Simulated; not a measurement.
# Br12Mo4, r2SCAN: a self-consistent calculation at fixed positions

Program: an electronic-structure code (development build), plane waves with its own PAW datasets. The cell matches entry 1525597 of the Crystallography Open Database, at 1.005 times its volume per atom.

## Input

Lengths are in Å, energies in eV and positions fractional. Keys for the starting density, mixing and convergence are left out.

```yaml
crystal:
  lattice:
    - [6.60599425, 0.0, 0.0]
    - [0.0, 11.44204281, 0.0]
    - [0.0, 0.0, 6.07010237]
  atoms:
    - { symbol: Br, position: [0.5917, 0.5984, 0.25] }
    - { symbol: Br, position: [0.4083, 0.4016, 0.75] }
    - { symbol: Br, position: [0.5917, 0.9016, 0.25] }
    - { symbol: Br, position: [0.4083, 0.0984, 0.75] }
    - { symbol: Br, position: [0.569, 0.25, 0.25] }
    - { symbol: Br, position: [0.431, 0.75, 0.75] }
    - { symbol: Br, position: [0.9446, 0.25, 0.75] }
    - { symbol: Br, position: [0.0554, 0.75, 0.25] }
    - { symbol: Mo, position: [0.2524, 0.25, 0.0092] }
    - { symbol: Mo, position: [0.7476, 0.75, 0.5092] }
    - { symbol: Mo, position: [0.2524, 0.25, 0.4908] }
    - { symbol: Mo, position: [0.7476, 0.75, 0.9908] }
    - { symbol: Br, position: [0.092, 0.4054, 0.25] }
    - { symbol: Br, position: [0.908, 0.5946, 0.75] }
    - { symbol: Br, position: [0.092, 0.0946, 0.25] }
    - { symbol: Br, position: [0.908, 0.9054, 0.75] }
kpoints:
  mp_grid: { grid: [3, 2, 3], shift: [0.5, 0.5, 0.0] }
magnetization:
  spin_polarized: false
scf:
  occupations: { method: fermi_dirac, width: 0.0593 }
  lower_state_search: "off"
hamiltonian:
  pseudopotentials: { kind: paw }
  xc: r2scan
basis:
  ecutwfc: 500
```

## Result

- Free energy: -53393.1138 eV per cell, -3337.0696 eV per atom (its zero depends on the PAW datasets)
- Energy extrapolated to zero smearing: -53392.9466 eV per cell
- Valence electrons: 140
- k-points at the start of the run: 4
- Spin: not polarised

Electrons near each atom are the smooth valence density's integral over a sphere (radii in Å: Br 1.40, Mo 1.40). The spheres may overlap, only waves up to 11 Å⁻¹ are summed, and the values aren't ionic charges.

| Atom | Electrons |
|---|---|
| Br 1 | 6.16 |
| Br 2 | 6.16 |
| Br 3 | 6.16 |
| Br 4 | 6.16 |
| Br 5 | 6.17 |
| Br 6 | 6.17 |
| Br 7 | 6.15 |
| Br 8 | 6.15 |
| Mo 9 | 12.61 |
| Mo 10 | 12.61 |
| Mo 11 | 12.61 |
| Mo 12 | 12.61 |
| Br 13 | 6.18 |
| Br 14 | 6.18 |
| Br 15 | 6.18 |
| Br 16 | 6.18 |

Long-wave Fourier components of the smooth valence density, as its integral over the cell times exp(-iG·r), in electrons:

| h k l | d, Å | Re | Im |
|---|---|---|---|
| 1 0 0 | 6.606 | -0.37 | 0.00 |
| 0 2 0 | 5.721 | -52.7 | 0.00 |
| 1 1 0 | 5.721 | -51.4 | 0.00 |
| 1 -1 0 | 5.721 | 51.4 | 0.00 |
| 0 1 1 | 5.362 | -2.24 | 0.00 |
| 0 1 -1 | 5.362 | 2.24 | 0.00 |
| 1 0 1 | 4.470 | -1.71 | 0.00 |
| 1 0 -1 | 4.470 | 1.71 | 0.00 |
| 1 2 0 | 4.325 | 1.03 | 0.00 |
| 1 -2 0 | 4.325 | 1.03 | 0.00 |
| 1 1 1 | 4.163 | -0.50 | 0.00 |
| 1 1 -1 | 4.163 | 0.50 | 0.00 |
| 1 -1 1 | 4.163 | 0.50 | 0.00 |
| 1 -1 -1 | 4.163 | -0.50 | 0.00 |

This state isn't known to be the ground state.
